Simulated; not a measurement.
# Tl2Ba3Cl2O5, RPBE with spin-orbit coupling: a self-consistent calculation at fixed positions

Program: an electronic-structure code (development build), plane waves with its own PAW datasets. The cell is strained, with displaced atoms. It was generated, and needn't be a real material.

## Input

Lengths are in Å, energies in eV and positions fractional. Keys for the starting density, mixing and convergence are left out.

```yaml
crystal:
  lattice:
    - [-0.023083, 4.501588, -0.203037]
    - [4.417039, -0.023083, 0.081269]
    - [1.960013, 2.831272, -13.054413]
  atoms:
    - { symbol: Tl, position: [0.578637, 0.546633, 0.835527] }
    - { symbol: Tl, position: [0.401144, 0.393472, 0.177578] }
    - { symbol: Ba, position: [0.056654, 0.998206, 0.001301] }
    - { symbol: Ba, position: [0.189064, 0.151713, 0.67198] }
    - { symbol: Ba, position: [0.848027, 0.796668, 0.332331] }
    - { symbol: Cl, position: [0.728216, 0.705264, 0.577407] }
    - { symbol: Cl, position: [0.294042, 0.324083, 0.408259] }
    - { symbol: O, position: [0.541309, 0.486264, 0.008013] }
    - { symbol: O, position: [0.58498, 0.116589, 0.815027] }
    - { symbol: O, position: [0.111599, 0.521466, 0.819092] }
    - { symbol: O, position: [0.426496, 0.914205, 0.192344] }
    - { symbol: O, position: [0.930908, 0.414249, 0.186803] }
kpoints:
  mp_grid: { grid: [4, 4, 2], shift: [0.0, 0.5, 0.0] }
magnetization:
  noncollinear: true
  spin_orbit: true
scf:
  occupations: { method: methfessel_paxton, width: 0.1512 }
hamiltonian:
  pseudopotentials: { kind: paw_fr }
  xc: rpbe
basis:
  ecutwfc: 420
```

## Result

- Free energy: -45901.4504 eV per cell, -3825.1209 eV per atom (its zero depends on the PAW datasets)
- Energy extrapolated to zero smearing: -45901.4491 eV per cell
- Valence electrons: 100
- k-points at the start of the run: 16
- Spin: spinor wavefunctions, with every site's spin moment under 0.01 μB

Electrons near each atom are the smooth valence density's integral over a sphere (radii in Å: Tl 1.40, Ba 1.40, Cl 1.28, O 0.95). The spheres may overlap, only waves up to 11 Å⁻¹ are summed, and the values aren't ionic charges.

| Atom | Electrons |
|---|---|
| Tl 1 | 11.49 |
| Tl 2 | 11.41 |
| Ba 3 | 7.29 |
| Ba 4 | 7.34 |
| Ba 5 | 7.36 |
| Cl 6 | 6.25 |
| Cl 7 | 6.26 |
| O 8 | 5.56 |
| O 9 | 5.64 |
| O 10 | 5.56 |
| O 11 | 5.58 |
| O 12 | 5.58 |

Long-wave Fourier components of the smooth valence density, as its integral over the cell times exp(-iG·r), in electrons:

| h k l | d, Å | Re | Im |
|---|---|---|---|
| 0 0 1 | 12.947 | 15.8 | -1.49 |
| 0 0 2 | 6.474 | -17.0 | 1.73 |
| 1 0 1 | 4.490 | -12.6 | -2.41 |
| 0 1 0 | 4.378 | -16.0 | -5.12 |
| 1 0 0 | 4.356 | -12.7 | -2.90 |
| 0 1 1 | 4.326 | -8.17 | -3.82 |
| 0 0 3 | 4.316 | -15.8 | 2.14 |
| 1 0 2 | 4.137 | -1.37 | 1.68 |
| 0 1 -1 | 3.989 | -6.36 | -3.53 |
| 0 1 2 | 3.874 | -0.13 | -0.24 |
| 1 0 -1 | 3.842 | -3.39 | 0.00 |
| 1 0 3 | 3.554 | 9.28 | -0.90 |
| 0 1 -2 | 3.421 | 7.33 | 7.71 |
| 0 1 3 | 3.302 | 8.83 | 4.16 |

This state isn't known to be the ground state.
